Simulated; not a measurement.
# Ag7Cd16Au8, r2SCAN: a self-consistent calculation at fixed positions

Program: an electronic-structure code (development build), plane waves with its own PAW datasets. The cell is a crystal's, with a point defect. It was generated, and needn't be a real material.

## Input

Lengths are in Å, energies in eV and positions fractional. Keys for the starting density, mixing and convergence are left out.

```yaml
crystal:
  lattice:
    - [-6.764599, 0.073842, 0.025079]
    - [-3.493761, 6.394403, 10.112815]
    - [3.320998, 6.573589, -3.547983]
  atoms:
    - { symbol: Ag, position: [0.022421, 0.99342, 0.023922] }
    - { symbol: Ag, position: [0.523396, 0.503026, 0.556819] }
    - { symbol: Ag, position: [0.757718, 0.758032, 0.243491] }
    - { symbol: Ag, position: [0.660235, 0.118678, 0.40015] }
    - { symbol: Ag, position: [0.906827, 0.366789, 0.158423] }
    - { symbol: Ag, position: [0.182918, 0.613092, 0.887115] }
    - { symbol: Ag, position: [0.379139, 0.863073, 0.602756] }
    - { symbol: Cd, position: [0.684299, 0.190061, 0.08091] }
    - { symbol: Cd, position: [0.217107, 0.686314, 0.557749] }
    - { symbol: Cd, position: [0.436238, 0.934888, 0.290182] }
    - { symbol: Cd, position: [0.262632, 0.325247, 0.428215] }
    - { symbol: Cd, position: [0.933283, 0.403084, 0.812218] }
    - { symbol: Cd, position: [0.565247, 0.554013, 0.178979] }
    - { symbol: Cd, position: [0.786298, 0.809718, 0.941863] }
    - { symbol: Cd, position: [0.102045, 0.061364, 0.717316] }
    - { symbol: Cd, position: [0.040639, 0.559036, 0.180373] }
    - { symbol: Cd, position: [0.945888, 0.9482, 0.324192] }
    - { symbol: Cd, position: [0.559676, 0.048578, 0.662722] }
    - { symbol: Cd, position: [0.172945, 0.191171, 0.07707] }
    - { symbol: Cd, position: [0.815026, 0.318778, 0.442827] }
    - { symbol: Cd, position: [0.447077, 0.433427, 0.817772] }
    - { symbol: Cd, position: [0.672527, 0.698552, 0.574099] }
    - { symbol: Cd, position: [0.309534, 0.811734, 0.936936] }
    - { symbol: Au, position: [0.327853, 0.3895, 0.109485] }
    - { symbol: Au, position: [0.277277, 0.744714, 0.252998] }
    - { symbol: Au, position: [0.856467, 0.888619, 0.623781] }
    - { symbol: Au, position: [0.495248, 0.00964, 0.980085] }
    - { symbol: Au, position: [0.10019, 0.128944, 0.364992] }
    - { symbol: Au, position: [0.770877, 0.274405, 0.7774] }
    - { symbol: Au, position: [0.975861, 0.486979, 0.49022] }
    - { symbol: Au, position: [0.614585, 0.608519, 0.870938] }
kpoints:
  mp_grid: { grid: [3, 2, 3], shift: [0.0, 0.0, 0.5] }
magnetization:
  spin_polarized: false
scf:
  occupations: { method: fermi_dirac }
  lower_state_search: "off"
hamiltonian:
  pseudopotentials: { kind: paw }
  xc: r2scan
basis:
  ecutwfc: 500
```

## Result

- Free energy: -290825.1518 eV per cell, -9381.4565 eV per atom (its zero depends on the PAW datasets)
- Energy extrapolated to zero smearing: -290825.0021 eV per cell
- Valence electrons: 605
- k-points at the start of the run: 10
- Spin: not polarised

Electrons near each atom are the smooth valence density's integral over a sphere (radii in Å: Ag 1.40, Cd 1.40, Au 1.40). The spheres may overlap, only waves up to 11 Å⁻¹ are summed, and the values aren't ionic charges.

| Atom | Electrons |
|---|---|
| Ag 1 | 18.09 |
| Ag 2 | 18.20 |
| Ag 3 | 18.09 |
| Ag 4 | 18.09 |
| Ag 5 | 18.29 |
| Ag 6 | 18.10 |
| Ag 7 | 18.21 |
| Cd 8 | 18.75 |
| Cd 9 | 18.82 |
| Cd 10 | 18.81 |
| Cd 11 | 18.88 |
| Cd 12 | 19.31 |
| Cd 13 | 18.83 |
| Cd 14 | 18.75 |
| Cd 15 | 18.76 |
| Cd 16 | 18.81 |
| Cd 17 | 18.83 |
| Cd 18 | 18.83 |
| Cd 19 | 18.82 |
| Cd 20 | 18.85 |
| Cd 21 | 18.92 |
| Cd 22 | 18.83 |
| Cd 23 | 18.77 |
| Au 24 | 17.91 |
| Au 25 | 17.87 |
| Au 26 | 17.90 |
| Au 27 | 17.92 |
| Au 28 | 17.93 |
| Au 29 | 18.27 |
| Au 30 | 17.95 |
| Au 31 | 17.97 |

Long-wave Fourier components of the smooth valence density, as the integral over the cell of the density times exp(-iG·r), in electrons:

| h k l | d, Å | Re | Im |
|---|---|---|---|
| 0 1 0 | 11.903 | -4.32 | 11.8 |
| 0 0 1 | 7.477 | 3.60 | -19.2 |
| 0 1 1 | 6.543 | -23.5 | -10.3 |
| 0 1 -1 | 6.140 | 11.3 | 4.08 |
| 1 1 0 | 6.064 | 21.3 | -34.4 |
| 1 0 -1 | 5.954 | 13.2 | 13.9 |
| 0 2 0 | 5.952 | 23.8 | 19.7 |
| 1 0 0 | 5.932 | 1.20 | 12.3 |
| 1 1 -1 | 5.916 | -2.89 | -21.4 |
| 1 2 0 | 4.994 | -15.8 | 0.76 |
| 1 -1 -1 | 4.882 | 3.57 | -0.95 |
| 0 2 1 | 4.825 | -5.83 | 13.6 |
| 1 2 -1 | 4.819 | -17.0 | 10.2 |
| 1 -1 0 | 4.781 | -16.6 | 34.6 |

This state isn't known to be the ground state.
